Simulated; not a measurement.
# CaI, r2SCAN: a self-consistent calculation at fixed positions

Program: an electronic-structure code (development build), plane waves with its own PAW datasets. The cell is a known structure type with other elements put in, at an estimated volume. It was generated, and needn't be a real material.

## Input

Lengths are in Å, energies in eV and positions fractional. Keys for the starting density, mixing and convergence are left out.

```yaml
crystal:
  lattice:
    - [0.0, 3.173695, 3.173695]
    - [3.173695, 0.0, 3.173695]
    - [3.173695, 3.173695, 0.0]
  atoms:
    - { symbol: Ca, position: [0.0, 0.0, 0.0] }
    - { symbol: I, position: [0.5, 0.5, 0.5] }
kpoints:
  mp_grid: { grid: [5, 5, 5], shift: [0.0, 0.0, 0.0] }
magnetization:
  spin_polarized: false
scf:
  occupations: { method: fermi_dirac, width: 0.0194 }
  lower_state_search: "off"
hamiltonian:
  pseudopotentials: { kind: paw }
  xc: r2scan
basis:
  ecutwfc: 500
```

## Result

- Free energy: -9351.7587 eV per cell, -4675.8794 eV per atom (its zero depends on the PAW datasets)
- Energy extrapolated to zero smearing: -9351.7567 eV per cell
- Valence electrons: 27
- k-points at the start of the run: 10
- Spin: not polarised

Electrons near each atom are the smooth valence density's integral over a sphere (radii in Å: Ca 1.40, I 1.40). The spheres may overlap, only waves up to 11 Å⁻¹ are summed, and the values aren't ionic charges.

| Atom | Electrons |
|---|---|
| Ca 1 | 8.46 |
| I 2 | 15.17 |

Long-wave Fourier components of the smooth valence density, as its integral over the cell times exp(-iG·r), in electrons:

| h k l | d, Å | Re | Im |
|---|---|---|---|
| 0 1 0 | 3.665 | -5.27 | 0.00 |
| 1 0 0 | 3.665 | -5.27 | 0.00 |
| 0 0 1 | 3.665 | -5.27 | 0.00 |
| 1 1 1 | 3.665 | -5.27 | 0.00 |
| 0 1 1 | 3.174 | 16.4 | 0.00 |
| 1 0 1 | 3.174 | 16.4 | 0.00 |
| 1 1 0 | 3.174 | 16.4 | 0.00 |
| 1 -1 0 | 2.244 | 11.7 | 0.00 |
| 0 1 -1 | 2.244 | 11.7 | 0.00 |
| 1 0 -1 | 2.244 | 11.7 | 0.00 |
| 1 2 1 | 2.244 | 11.7 | 0.00 |
| 2 1 1 | 2.244 | 11.7 | 0.00 |
| 1 1 2 | 2.244 | 11.7 | 0.00 |
| 0 2 1 | 1.914 | -2.68 | 0.00 |

This state isn't known to be the ground state.
